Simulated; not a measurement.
# Cu2Sc2O4, a composed functional: a self-consistent calculation at fixed positions

Program: an electronic-structure code (development build), plane waves with its own PAW datasets. The cell matches entry 4000162 of the Crystallography Open Database, at 0.982 times its volume per atom.

## Input

Lengths are in Å, energies in eV and positions fractional. Keys for the starting density, mixing and convergence are left out.

```yaml
crystal:
  lattice:
    - [3.19854808, 0.0, 0.0]
    - [-1.59927404, 2.77002095, 0.0]
    - [0.0, 0.0, 11.33535542]
  atoms:
    - { symbol: Cu, position: [0.3333, 0.6667, 0.25] }
    - { symbol: Cu, position: [0.6666, 0.3333, 0.75] }
    - { symbol: Sc, position: [0.0, 0.0, 0.0] }
    - { symbol: Sc, position: [0.0, 0.0, 0.5] }
    - { symbol: O, position: [0.3333, 0.6667, 0.08953] }
    - { symbol: O, position: [0.6666, 0.3333, 0.58953] }
    - { symbol: O, position: [0.3333, 0.6667, 0.41047] }
    - { symbol: O, position: [0.6667, 0.3334, 0.91047] }
kpoints:
  mp_grid: { grid: [4, 4, 1], shift: [0, 0, 0] }
magnetization:
  spin_polarized: false
scf:
  occupations: { method: fermi_dirac, width: 0.0918 }
hamiltonian:
  pseudopotentials: { kind: paw }
  xc: { exchange: pbesol, correlation: pbesol, exx: { coeff: 0.085 } }
basis:
  ecutwfc: 420
```

## Result

The hybrid ran on the mesh above. Its free energy and density were then corrected to a 6×6×2 mesh, by adding the change that a PBEsol run showed between the two meshes.

- Free energy: -19667.0101 eV per cell, -2458.3763 eV per atom (its zero depends on the PAW datasets)
- Valence electrons: 84
- k-points at the start of the run: 10
- Spin: not polarised

Electrons near each atom are the smooth valence density's integral over a sphere (radii in Å: Cu 1.40, Sc 1.40, O 0.95). The spheres may overlap, only waves up to 11 Å⁻¹ are summed, and the values aren't ionic charges.

| Atom | Electrons |
|---|---|
| Cu 1 | 19.09 |
| Cu 2 | 19.09 |
| Sc 3 | 10.03 |
| Sc 4 | 10.03 |
| O 5 | 5.79 |
| O 6 | 5.79 |
| O 7 | 5.79 |
| O 8 | 5.79 |

Long-wave Fourier components of the smooth valence density, as its integral over the cell times exp(-iG·r), in electrons:

| h k l | d, Å | Re | Im |
|---|---|---|---|
| 0 0 2 | 5.668 | -7.16 | 0.00 |
| 0 0 4 | 2.834 | 29.6 | 0.00 |
| 1 0 0 | 2.770 | -10.9 | -0.01 |
| 1 -1 0 | 2.770 | -10.9 | -0.01 |
| 0 1 0 | 2.770 | -10.9 | 0.00 |
| 1 0 1 | 2.691 | -31.6 | -0.01 |
| 1 0 -1 | 2.691 | 31.6 | 0.01 |
| 1 -1 1 | 2.691 | 31.6 | 0.01 |
| 1 -1 -1 | 2.691 | -31.6 | -0.01 |
| 0 1 1 | 2.691 | 31.6 | 0.00 |
| 0 1 -1 | 2.691 | -31.6 | 0.00 |
| 1 0 2 | 2.489 | 20.4 | 0.01 |
| 1 0 -2 | 2.489 | 20.4 | 0.00 |
| 1 -1 2 | 2.489 | 20.4 | 0.00 |

This state isn't known to be the ground state.
